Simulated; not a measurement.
# Si2Cu2Lu2, LDA: a self-consistent calculation at fixed positions

Program: an electronic-structure code (development build), plane waves with its own PAW datasets. The cell is strained, with displaced atoms. It was generated, and needn't be a real material.

## Input

Lengths are in Å, energies in eV and positions fractional. Keys for the starting density, mixing and convergence are left out.

```yaml
crystal:
  lattice:
    - [2.047288, 3.552797, -0.019562]
    - [-2.057993, 3.558977, -0.015992]
    - [-0.006085, -0.034991, 6.919472]
  atoms:
    - { symbol: Si, position: [0.353941, 0.312285, 0.757904] }
    - { symbol: Si, position: [0.654803, 0.67629, 0.259514] }
    - { symbol: Cu, position: [0.341389, 0.317017, 0.249483], spin: 1, spin_axis: [0.47778, -0.12988, -0.86882] }
    - { symbol: Cu, position: [0.654708, 0.642132, 0.754981], spin: 1, spin_axis: [0.85428, 0.51512, -0.06965] }
    - { symbol: Lu, position: [0.986571, 0.98388, 0.012856] }
    - { symbol: Lu, position: [0.00177, 0.99217, 0.492365] }
kpoints:
  mp_grid: { grid: [5, 5, 3], shift: [0.0, 0.0, 0.0] }
magnetization:
  noncollinear: true
  spin_orbit: false
scf:
  occupations: { method: fermi_dirac }
hamiltonian:
  pseudopotentials: { kind: paw }
  xc: lda
basis:
  ecutwfc: 420
```

## Result

- Free energy: -43318.5908 eV per cell, -7219.7651 eV per atom (its zero depends on the PAW datasets)
- Energy extrapolated to zero smearing: -43318.5609 eV per cell
- Valence electrons: 96
- k-points at the start of the run: 38
- Spin: spinor wavefunctions, with every site's spin moment under 0.01 μB

Electrons near each atom are the smooth valence density's integral over a sphere (radii in Å: Si 1.40, Cu 1.40, Lu 1.40). The spheres may overlap, only waves up to 11 Å⁻¹ are summed, and the values aren't ionic charges.

| Atom | Electrons |
|---|---|
| Si 1 | 3.56 |
| Si 2 | 3.62 |
| Cu 3 | 18.95 |
| Cu 4 | 18.89 |
| Lu 5 | 22.98 |
| Lu 6 | 22.98 |

Long-wave Fourier components of the smooth valence density, as the integral over the cell of the density times exp(-iG·r), in electrons:

| h k l | d, Å | Re | Im |
|---|---|---|---|
| 0 0 1 | 6.919 | 0.54 | -2.95 |
| 0 1 0 | 3.560 | 20.0 | 0.70 |
| 1 1 0 | 3.556 | 22.6 | 2.33 |
| 1 0 0 | 3.551 | 18.3 | 1.23 |
| 0 0 2 | 3.460 | 2.79 | 0.02 |
| 1 1 -1 | 3.176 | -25.3 | 0.79 |
| 0 1 -1 | 3.170 | 22.3 | 6.57 |
| 1 0 -1 | 3.167 | 22.3 | 4.56 |
| 0 1 1 | 3.161 | -23.1 | -4.36 |
| 1 0 1 | 3.151 | -23.0 | -0.73 |
| 1 1 1 | 3.150 | 24.4 | 3.85 |
| 1 1 -2 | 2.492 | 40.1 | 6.07 |
| 1 0 -2 | 2.486 | 45.7 | 2.74 |
| 0 1 -2 | 2.485 | 44.5 | 5.56 |

This state isn't known to be the ground state.
